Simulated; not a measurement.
# La2In2Se4Si2, a composed functional: a self-consistent calculation at fixed positions

Program: an electronic-structure code (development build), plane waves with its own PAW datasets. The cell is a known structure type with other elements put in, at an estimated volume. It was generated, and needn't be a real material.

## Input

Lengths are in Å, energies in eV and positions fractional. Keys for the starting density, mixing and convergence are left out.

```yaml
crystal:
  lattice:
    - [4.344762, 0.0, 0.0]
    - [0.0, 4.357163, 0.0]
    - [0.0, 0.0, 13.551695]
  atoms:
    - { symbol: La, position: [0.25, 0.25, 0.09813] }
    - { symbol: La, position: [0.75, 0.75, 0.90187] }
    - { symbol: In, position: [0.25, 0.25, 0.60748] }
    - { symbol: In, position: [0.75, 0.75, 0.39252] }
    - { symbol: Se, position: [0.25, 0.25, 0.4112] }
    - { symbol: Se, position: [0.75, 0.75, 0.5888] }
    - { symbol: Se, position: [0.25, 0.25, 0.7907] }
    - { symbol: Se, position: [0.75, 0.75, 0.2093] }
    - { symbol: Si, position: [0.75, 0.25, 0.0] }
    - { symbol: Si, position: [0.25, 0.75, 0.0] }
kpoints:
  mp_grid: { grid: [4, 4, 2], shift: [0.5, 0.0, 0.5] }
magnetization:
  spin_polarized: false
scf:
  occupations: { method: fermi_dirac }
  lower_state_search: "off"
hamiltonian:
  pseudopotentials: { kind: paw }
  xc: { exchange: rpbe, correlation: none }
basis:
  ecutwfc: 420
```

## Result

- Free energy: -46384.4813 eV per cell, -4638.4481 eV per atom (its zero depends on the PAW datasets)
- Energy extrapolated to zero smearing: -46384.4218 eV per cell
- Valence electrons: 120
- k-points at the start of the run: 6
- Spin: not polarised

Electrons near each atom are the smooth valence density's integral over a sphere (radii in Å: La 1.40, In 1.40, Se 1.40, Si 1.40). The spheres may overlap, only waves up to 11 Å⁻¹ are summed, and the values aren't ionic charges.

| Atom | Electrons |
|---|---|
| La 1 | 8.63 |
| La 2 | 8.63 |
| In 3 | 11.36 |
| In 4 | 11.36 |
| Se 5 | 14.96 |
| Se 6 | 14.96 |
| Se 7 | 15.01 |
| Se 8 | 15.01 |
| Si 9 | 3.81 |
| Si 10 | 3.81 |

Long-wave Fourier components of the smooth valence density, as its integral over the cell times exp(-iG·r), in electrons:

| h k l | d, Å | Re | Im |
|---|---|---|---|
| 0 0 1 | 13.552 | -13.7 | 0.00 |
| 0 0 2 | 6.776 | 4.41 | 0.00 |
| 0 0 3 | 4.517 | -5.97 | 0.00 |
| 0 1 1 | 4.148 | 16.0 | 0.00 |
| 0 1 -1 | 4.148 | -16.0 | 0.00 |
| 1 0 1 | 4.137 | 16.0 | 0.00 |
| 1 0 -1 | 4.137 | -16.0 | 0.00 |
| 0 1 2 | 3.665 | 6.77 | 0.00 |
| 0 1 -2 | 3.665 | -6.77 | 0.00 |
| 1 0 2 | 3.658 | 6.76 | 0.00 |
| 1 0 -2 | 3.658 | -6.76 | 0.00 |
| 0 0 4 | 3.388 | -21.4 | 0.00 |
| 0 1 3 | 3.136 | -33.1 | 0.00 |
| 0 1 -3 | 3.136 | 33.1 | 0.00 |

This state isn't known to be the ground state.
